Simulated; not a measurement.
# Co2Mn, r2SCAN0: a self-consistent calculation at fixed positions

Program: an electronic-structure code (development build), plane waves with its own PAW datasets. The cell is a known structure type with other elements put in, at an estimated volume. It was generated, and needn't be a real material.

## Input

Lengths are in Å, energies in eV and positions fractional. Keys for the starting density, mixing and convergence are left out.

```yaml
crystal:
  lattice:
    - [2.55731235, 0.0, 0.0]
    - [0.0, 2.55731235, 0.0]
    - [0.0, 0.0, 5.27637709]
  atoms:
    - { symbol: Co, position: [0.5, 0.5, 0.295], spin: 3.0 }
    - { symbol: Co, position: [0.5, 0.5, 0.705], spin: 3.0 }
    - { symbol: Mn, position: [0.0, 0.0, 0.0], spin: 4.5 }
kpoints:
  mp_grid: { grid: [7, 7, 4], shift: [0, 0, 0] }
magnetization:
  spin_polarized: true
scf:
  occupations: { method: gaussian, width: 0.0127 }
hamiltonian:
  pseudopotentials: { kind: paw }
  xc: r2scan0
basis:
  ecutwfc: 500
```

## Result

- Free energy: -14158.1975 eV per cell, -4719.3992 eV per atom (its zero depends on the PAW datasets)
- Energy extrapolated to zero smearing: -14158.1974 eV per cell
- Valence electrons: 49
- k-points at the start of the run: 30
- Spin: collinear
- Total spin moment of the cell: about 7.5 μB

Electrons near each atom are the smooth valence density's integral over a sphere (radii in Å: Co 1.39, Mn 1.40). The spheres may overlap, only waves up to 11 Å⁻¹ are summed, and the values aren't ionic charges. The spin moments are the program's own, from other spheres that don't overlap.

| Atom | Electrons | Spin moment, μB |
|---|---|---|
| Co 1 | 17.07 | 2.17 |
| Co 2 | 17.14 | 2.03 |
| Mn 3 | 15.29 | 3.57 |

Long-wave Fourier components of the smooth valence density, as its integral over the cell times exp(-iG·r), in electrons:

| h k l | d, Å | Re | Im |
|---|---|---|---|
| 0 0 1 | 5.276 | 4.66 | 0.01 |
| 0 0 2 | 2.638 | -10.3 | -0.07 |
| 0 1 0 | 2.557 | -13.6 | 0.00 |
| 1 0 0 | 2.557 | -13.6 | 0.00 |
| 0 1 1 | 2.301 | 14.5 | -0.05 |
| 0 1 -1 | 2.301 | 14.5 | 0.04 |
| 1 0 1 | 2.301 | 14.5 | -0.05 |
| 1 0 -1 | 2.301 | 14.5 | 0.05 |
| 0 1 2 | 1.836 | 21.8 | -0.01 |
| 0 1 -2 | 1.836 | 21.8 | 0.01 |
| 1 0 2 | 1.836 | 21.8 | -0.01 |
| 1 0 -2 | 1.836 | 21.8 | 0.01 |
| 1 1 0 | 1.808 | 24.2 | 0.00 |
| 1 -1 0 | 1.808 | 24.2 | 0.00 |

This state isn't known to be the ground state.
